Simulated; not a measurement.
# C2H4Br, r2SCAN: a self-consistent calculation at fixed positions

Program: an electronic-structure code (development build), plane waves with its own PAW datasets. The system is an isolated atom, molecule or cluster in a periodic box.

## Input

Lengths are in Å, energies in eV and positions fractional. Keys for the starting density, mixing and convergence are left out.

```yaml
crystal:
  lattice:
    - [11.361672, 0.0, 0.0]
    - [0.0, 12.306919, 0.0]
    - [0.0, 0.0, 12.445576]
  atoms:
    - { symbol: C, position: [0.572894582, 0.537574444, 0.531972611], spin: 1.0 }
    - { symbol: C, position: [0.515482653, 0.522361724, 0.424659893], spin: 0.0 }
    - { symbol: H, position: [0.52932524, 0.598096567, 0.576261584], spin: 0.0 }
    - { symbol: Br, position: [0.570386812, 0.401903433, 0.61858815], spin: 0.0 }
    - { symbol: H, position: [0.427105418, 0.494531744, 0.438266655], spin: 0.0 }
    - { symbol: H, position: [0.521892586, 0.592677708, 0.38141185], spin: 0.0 }
    - { symbol: H, position: [0.563908752, 0.455752108, 0.385630172], spin: 0.0 }
kpoints:
  mp_grid: { grid: [1, 1, 1], shift: [0.0, 0.0, 0.0] }
magnetization:
  spin_polarized: true
scf:
  occupations: { method: fermi_dirac, width: 0.0346 }
hamiltonian:
  pseudopotentials: { kind: paw }
  xc: r2scan
basis:
  ecutwfc: 500
```

## Result

- Free energy: -3358.8569 eV per cell, -479.8367 eV per atom (its zero depends on the PAW datasets)
- Energy extrapolated to zero smearing: -3358.8569 eV per cell
- Valence electrons: 19
- k-points at the start of the run: 1
- Spin: collinear
- Total spin moment of the cell: about 1.0 μB

Electrons near each atom are the smooth valence density's integral over a sphere (radii in Å: C 1.06, H 0.66, Br 1.40). The spheres may overlap, only waves up to 11 Å⁻¹ are summed, and the values aren't ionic charges. The spin moments are the program's own, from other spheres that don't overlap.

| Atom | Electrons | Spin moment, μB |
|---|---|---|
| C 1 | 4.07 | 0.17 |
| C 2 | 4.76 | 0.00 |
| H 3 | 0.93 | 0.00 |
| Br 4 | 6.14 | 0.04 |
| H 5 | 0.89 | 0.02 |
| H 6 | 0.96 | 0.00 |
| H 7 | 0.87 | 0.01 |

Long-wave Fourier components of the smooth valence density, as its integral over the cell times exp(-iG·r), in electrons:

| h k l | d, Å | Re | Im |
|---|---|---|---|
| 0 0 1 | 12.446 | -15.3 | 2.39 |
| 0 1 0 | 12.307 | -16.5 | -1.70 |
| 1 0 0 | 11.362 | -16.8 | 5.21 |
| 0 1 1 | 8.751 | 15.9 | -0.67 |
| 0 1 -1 | 8.751 | 11.0 | 2.26 |
| 1 0 1 | 8.391 | 11.7 | -5.83 |
| 1 0 -1 | 8.391 | 15.5 | -2.34 |
| 1 1 0 | 8.348 | 15.7 | -3.11 |
| 1 -1 0 | 8.348 | 13.7 | -5.64 |
| 1 1 1 | 6.933 | -13.2 | 4.80 |
| 1 1 -1 | 6.933 | -12.0 | 1.06 |
| 1 -1 1 | 6.933 | -7.75 | 4.10 |
| 1 -1 -1 | 6.933 | -15.0 | 3.89 |
| 0 0 2 | 6.223 | 7.07 | -2.55 |

This state isn't known to be the ground state.
